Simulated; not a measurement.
# K2Zn2As2, a composed functional: a self-consistent calculation at fixed positions

Program: an electronic-structure code (development build), plane waves with its own PAW datasets. The cell matches entry 7221178 of the Crystallography Open Database, at 1.002 times its volume per atom.

## Input

Lengths are in Å, energies in eV and positions fractional. Keys for the starting density, mixing and convergence are left out.

```yaml
crystal:
  lattice:
    - [4.232869, 0.0, 0.0]
    - [-2.116435, 3.665775, 0.0]
    - [0.0, 0.0, 10.240942]
  atoms:
    - { symbol: K, position: [0.0, 0.0, 0.0] }
    - { symbol: K, position: [0.0, 0.0, 0.5] }
    - { symbol: Zn, position: [0.3333, 0.6667, 0.75] }
    - { symbol: Zn, position: [0.6666, 0.3333, 0.25] }
    - { symbol: As, position: [0.3333, 0.6667, 0.25] }
    - { symbol: As, position: [0.6666, 0.3333, 0.75] }
kpoints:
  mp_grid: { grid: [3, 3, 1], shift: [0, 0, 0] }
magnetization:
  spin_polarized: false
scf:
  occupations: { method: fermi_dirac, width: 0.0223 }
hamiltonian:
  pseudopotentials: { kind: paw }
  xc:
    exchange: pbe
    correlation: pbe
    exx: [{ coeff: 0.312, omega: 0.878 }, { coeff: 0.046 }]
basis:
  ecutwfc: 420
```

## Result

The hybrid ran on the mesh above. Its free energy and density were then corrected to a 5×5×2 mesh, by adding the change that a PBE run showed between the two meshes.

- Free energy: -19432.3436 eV per cell, -3238.7239 eV per atom (its zero depends on the PAW datasets)
- Valence electrons: 72
- k-points at the start of the run: 4
- Spin: not polarised

Electrons near each atom are the smooth valence density's integral over a sphere (radii in Å: K 1.40, Zn 1.40, As 1.40). The spheres may overlap, only waves up to 11 Å⁻¹ are summed, and the values aren't ionic charges.

| Atom | Electrons |
|---|---|
| K 1 | 7.84 |
| K 2 | 7.84 |
| Zn 3 | 11.35 |
| Zn 4 | 11.35 |
| As 5 | 14.19 |
| As 6 | 14.19 |

Long-wave Fourier components of the smooth valence density, as its integral over the cell times exp(-iG·r), in electrons:

| h k l | d, Å | Re | Im |
|---|---|---|---|
| 0 0 2 | 5.120 | -32.8 | 0.00 |
| 0 1 0 | 3.666 | -8.87 | 0.00 |
| 1 -1 0 | 3.666 | -8.88 | -0.01 |
| 1 0 0 | 3.666 | -8.88 | -0.01 |
| 0 1 1 | 3.451 | 3.49 | 0.00 |
| 0 1 -1 | 3.451 | -3.49 | 0.00 |
| 1 0 1 | 3.451 | -3.49 | 0.00 |
| 1 0 -1 | 3.451 | 3.49 | 0.00 |
| 1 -1 1 | 3.451 | 3.49 | 0.00 |
| 1 -1 -1 | 3.451 | -3.49 | 0.00 |
| 0 1 2 | 2.981 | 28.5 | 0.00 |
| 0 1 -2 | 2.981 | 28.5 | 0.00 |
| 1 0 2 | 2.981 | 28.5 | 0.01 |
| 1 0 -2 | 2.981 | 28.5 | 0.01 |

This state isn't known to be the ground state.
